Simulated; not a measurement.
# Nb3Mn3Ge3, a composed functional: a self-consistent calculation at fixed positions

Program: an electronic-structure code (development build), plane waves with its own PAW datasets. The cell matches entry 1008964 of the Crystallography Open Database, at 1.048 times its volume per atom.

## Input

Lengths are in Å, energies in eV and positions fractional. Keys for the starting density, mixing and convergence are left out.

```yaml
crystal:
  lattice:
    - [6.643949, 0.0, 0.0]
    - [-3.321974, 5.753832, 0.0]
    - [0.0, 0.0, 3.688712]
  atoms:
    - { symbol: Nb, position: [0.582, 0.0, 0.5] }
    - { symbol: Nb, position: [0.418, 0.418, 0.5] }
    - { symbol: Nb, position: [0.0, 0.582, 0.5] }
    - { symbol: Mn, position: [0.252, 0.0, 0.0] }
    - { symbol: Mn, position: [0.748, 0.748, 0.0] }
    - { symbol: Mn, position: [0.0, 0.252, 0.0] }
    - { symbol: Ge, position: [0.3333, 0.6667, 0.0] }
    - { symbol: Ge, position: [0.6667, 0.3333, 0.0] }
    - { symbol: Ge, position: [0.0, 0.0, 0.5] }
kpoints:
  mp_grid: { grid: [3, 3, 5], shift: [0.0, 0.0, 0.5] }
magnetization:
  spin_polarized: false
scf:
  occupations: { method: fermi_dirac }
  lower_state_search: "off"
hamiltonian:
  pseudopotentials: { kind: paw }
  xc:
    exchange: { pbe: { weight: 1.0, kappa: 1.08, mu: 0.2634 } }
    correlation: lda
basis:
  ecutwfc: 420
```

## Result

- Free energy: -38787.4392 eV per cell, -4309.7155 eV per atom (its zero depends on the PAW datasets)
- Energy extrapolated to zero smearing: -38787.2778 eV per cell
- Valence electrons: 126
- k-points at the start of the run: 12
- Spin: not polarised

Electrons near each atom are the smooth valence density's integral over a sphere (radii in Å: Nb 1.40, Mn 1.40, Ge 1.40). The spheres may overlap, only waves up to 11 Å⁻¹ are summed, and the values aren't ionic charges.

| Atom | Electrons |
|---|---|
| Nb 1 | 11.28 |
| Nb 2 | 11.28 |
| Nb 3 | 11.28 |
| Mn 4 | 14.69 |
| Mn 5 | 14.69 |
| Mn 6 | 14.69 |
| Ge 7 | 13.49 |
| Ge 8 | 13.49 |
| Ge 9 | 13.48 |

Long-wave Fourier components of the smooth valence density, as its integral over the cell times exp(-iG·r), in electrons:

| h k l | d, Å | Re | Im |
|---|---|---|---|
| 0 1 0 | 5.754 | 5.22 | 0.00 |
| 1 0 0 | 5.754 | 5.22 | 0.00 |
| 1 -1 0 | 5.754 | 5.21 | 0.00 |
| 0 0 1 | 3.689 | 21.1 | 0.00 |
| 1 1 0 | 3.322 | 10.2 | -8.65 |
| 1 -2 0 | 3.322 | 10.2 | -8.65 |
| 2 -1 0 | 3.322 | 10.2 | 8.65 |
| 0 1 1 | 3.105 | -4.18 | 0.00 |
| 0 1 -1 | 3.105 | -4.18 | 0.00 |
| 1 0 1 | 3.105 | -4.18 | 0.00 |
| 1 0 -1 | 3.105 | -4.18 | 0.00 |
| 1 -1 1 | 3.105 | -4.19 | 0.00 |
| 1 -1 -1 | 3.105 | -4.19 | 0.00 |
| 0 2 0 | 2.877 | 2.88 | 0.00 |

This state isn't known to be the ground state.
